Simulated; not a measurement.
# CuLaO2Rh3Lu3, PBE: a self-consistent calculation at fixed positions

Program: an electronic-structure code (development build), plane waves with its own PAW datasets. The cell is a stack of two films. It was generated, and needn't be a real material.

## Input

Lengths are in Å, energies in eV and positions fractional. Keys for the starting density, mixing and convergence are left out.

```yaml
crystal:
  lattice:
    - [3.628134, 0.006736, 0.000897]
    - [-0.010182, -5.478545, 0.004066]
    - [0.002611, -0.007831, 10.536079]
  atoms:
    - { symbol: Cu, position: [0.692699, 0.026817, 0.182546] }
    - { symbol: La, position: [0.194334, 0.530313, 0.172882] }
    - { symbol: O, position: [0.692685, 0.303486, 0.253064] }
    - { symbol: O, position: [0.696829, 0.745062, 0.106337] }
    - { symbol: Rh, position: [0.174535, 0.956953, 0.503975] }
    - { symbol: Rh, position: [0.200374, 0.453588, 0.686785] }
    - { symbol: Rh, position: [0.180704, 0.945399, 0.872513] }
    - { symbol: Lu, position: [0.685287, 0.440818, 0.50102] }
    - { symbol: Lu, position: [0.707476, 0.952728, 0.684363] }
    - { symbol: Lu, position: [0.704641, 0.441608, 0.869347] }
kpoints:
  mp_grid: { grid: [5, 4, 2], shift: [0.0, 0.0, 0.5] }
magnetization:
  spin_polarized: false
scf:
  occupations: { method: fermi_dirac }
  lower_state_search: "off"
hamiltonian:
  pseudopotentials: { kind: paw }
  xc: pbe
basis:
  ecutwfc: 420
```

## Result

- Free energy: -77419.9894 eV per cell, -7741.9989 eV per atom (its zero depends on the PAW datasets)
- Energy extrapolated to zero smearing: -77419.9112 eV per cell
- Valence electrons: 168
- k-points at the start of the run: 20
- Spin: not polarised

Electrons near each atom are the smooth valence density's integral over a sphere (radii in Å: Cu 1.40, La 1.40, O 0.95, Rh 1.40, Lu 1.40). The spheres may overlap, only waves up to 11 Å⁻¹ are summed, and the values aren't ionic charges.

| Atom | Electrons |
|---|---|
| Cu 1 | 19.68 |
| La 2 | 8.42 |
| O 3 | 5.77 |
| O 4 | 5.75 |
| Rh 5 | 16.12 |
| Rh 6 | 16.35 |
| Rh 7 | 16.07 |
| Lu 8 | 22.88 |
| Lu 9 | 23.16 |
| Lu 10 | 22.91 |

Long-wave Fourier components of the smooth valence density, as its integral over the cell times exp(-iG·r), in electrons:

| h k l | d, Å | Re | Im |
|---|---|---|---|
| 0 0 1 | 10.536 | -11.8 | 31.8 |
| 0 1 0 | 5.479 | 1.82 | -5.77 |
| 0 0 2 | 5.268 | -10.8 | -15.6 |
| 0 1 1 | 4.864 | -0.54 | -0.68 |
| 0 1 -1 | 4.858 | 5.48 | 10.6 |
| 0 1 2 | 3.800 | -6.17 | -15.8 |
| 0 1 -2 | 3.795 | -22.8 | 21.0 |
| 1 0 0 | 3.628 | -10.2 | 38.8 |
| 0 0 3 | 3.512 | -47.1 | 16.2 |
| 1 0 1 | 3.431 | 5.18 | 7.62 |
| 1 0 -1 | 3.430 | -5.77 | -2.27 |
| 1 -1 0 | 3.030 | -5.93 | -13.0 |
| 1 1 0 | 3.020 | 18.9 | -1.19 |
| 1 0 2 | 2.989 | 11.8 | -4.20 |

This state isn't known to be the ground state.
